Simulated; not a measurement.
# Cs4O8Na2Tl2, PBE: a self-consistent calculation at fixed positions

Program: an electronic-structure code (development build), plane waves with its own PAW datasets. The cell is a known structure type with other elements put in, at an estimated volume. It was generated, and needn't be a real material.

## Input

Lengths are in Å, energies in eV and positions fractional. Keys for the starting density, mixing and convergence are left out.

```yaml
crystal:
  lattice:
    - [8.528647, 0.0, 0.0]
    - [0.0, 6.345725, 0.0]
    - [-0.215654, 0.0, 6.237898]
  atoms:
    - { symbol: Cs, position: [0.504, 0.75, 0.2973] }
    - { symbol: Cs, position: [0.496, 0.25, 0.7027] }
    - { symbol: O, position: [0.1692, 0.75, 0.0401] }
    - { symbol: O, position: [0.8308, 0.25, 0.9599] }
    - { symbol: Cs, position: [0.1905, 0.25, 0.1673] }
    - { symbol: Cs, position: [0.8095, 0.75, 0.8327] }
    - { symbol: Na, position: [0.0186, 0.75, 0.3542] }
    - { symbol: Na, position: [0.9814, 0.25, 0.6458] }
    - { symbol: O, position: [0.1693, 0.53, 0.6414] }
    - { symbol: O, position: [0.8307, 0.03, 0.3586] }
    - { symbol: O, position: [0.8307, 0.47, 0.3586] }
    - { symbol: O, position: [0.1693, 0.97, 0.6414] }
    - { symbol: O, position: [0.4426, 0.75, 0.7969] }
    - { symbol: O, position: [0.5574, 0.25, 0.2031] }
    - { symbol: Tl, position: [0.2398, 0.75, 0.7843] }
    - { symbol: Tl, position: [0.7602, 0.25, 0.2157] }
kpoints:
  mp_grid: { grid: [2, 3, 3], shift: [0.5, 0.0, 0.5] }
magnetization:
  spin_polarized: false
scf:
  occupations: { method: fermi_dirac }
  lower_state_search: "off"
hamiltonian:
  pseudopotentials: { kind: paw }
  xc: pbe
basis:
  ecutwfc: 420
```

## Result

- Free energy: -53061.2931 eV per cell, -3316.3308 eV per atom (its zero depends on the PAW datasets)
- Energy extrapolated to zero smearing: -53060.9972 eV per cell
- Valence electrons: 128
- k-points at the start of the run: 6
- Spin: not polarised

Electrons near each atom are the smooth valence density's integral over a sphere (radii in Å: Cs 1.40, O 0.95, Na 1.40, Tl 1.40). The spheres may overlap, only waves up to 11 Å⁻¹ are summed, and the values aren't ionic charges.

| Atom | Electrons |
|---|---|
| Cs 1 | 6.69 |
| Cs 2 | 6.69 |
| O 3 | 5.79 |
| O 4 | 5.79 |
| Cs 5 | 6.69 |
| Cs 6 | 6.69 |
| Na 7 | 8.33 |
| Na 8 | 8.33 |
| O 9 | 5.75 |
| O 10 | 5.75 |
| O 11 | 5.75 |
| O 12 | 5.75 |
| O 13 | 5.78 |
| O 14 | 5.78 |
| Tl 15 | 13.89 |
| Tl 16 | 13.89 |

Long-wave Fourier components of the smooth valence density, as its integral over the cell times exp(-iG·r), in electrons:

| h k l | d, Å | Re | Im |
|---|---|---|---|
| 1 0 0 | 8.524 | 14.9 | 0.00 |
| 0 0 1 | 6.238 | -2.65 | 0.00 |
| 1 0 -1 | 5.119 | -33.5 | 0.00 |
| 1 1 0 | 5.090 | 27.8 | 0.00 |
| 1 -1 0 | 5.090 | -27.8 | 0.00 |
| 1 0 1 | 4.953 | 16.7 | 0.00 |
| 0 1 1 | 4.449 | -15.8 | 0.00 |
| 0 1 -1 | 4.449 | 15.8 | 0.00 |
| 2 0 0 | 4.262 | -9.40 | 0.00 |
| 1 1 -1 | 3.984 | -1.70 | 0.00 |
| 1 -1 -1 | 3.984 | 1.70 | 0.00 |
| 1 1 1 | 3.904 | 14.4 | 0.00 |
| 1 -1 1 | 3.904 | -14.4 | 0.00 |
| 2 0 -1 | 3.577 | -12.2 | 0.00 |

This state isn't known to be the ground state.
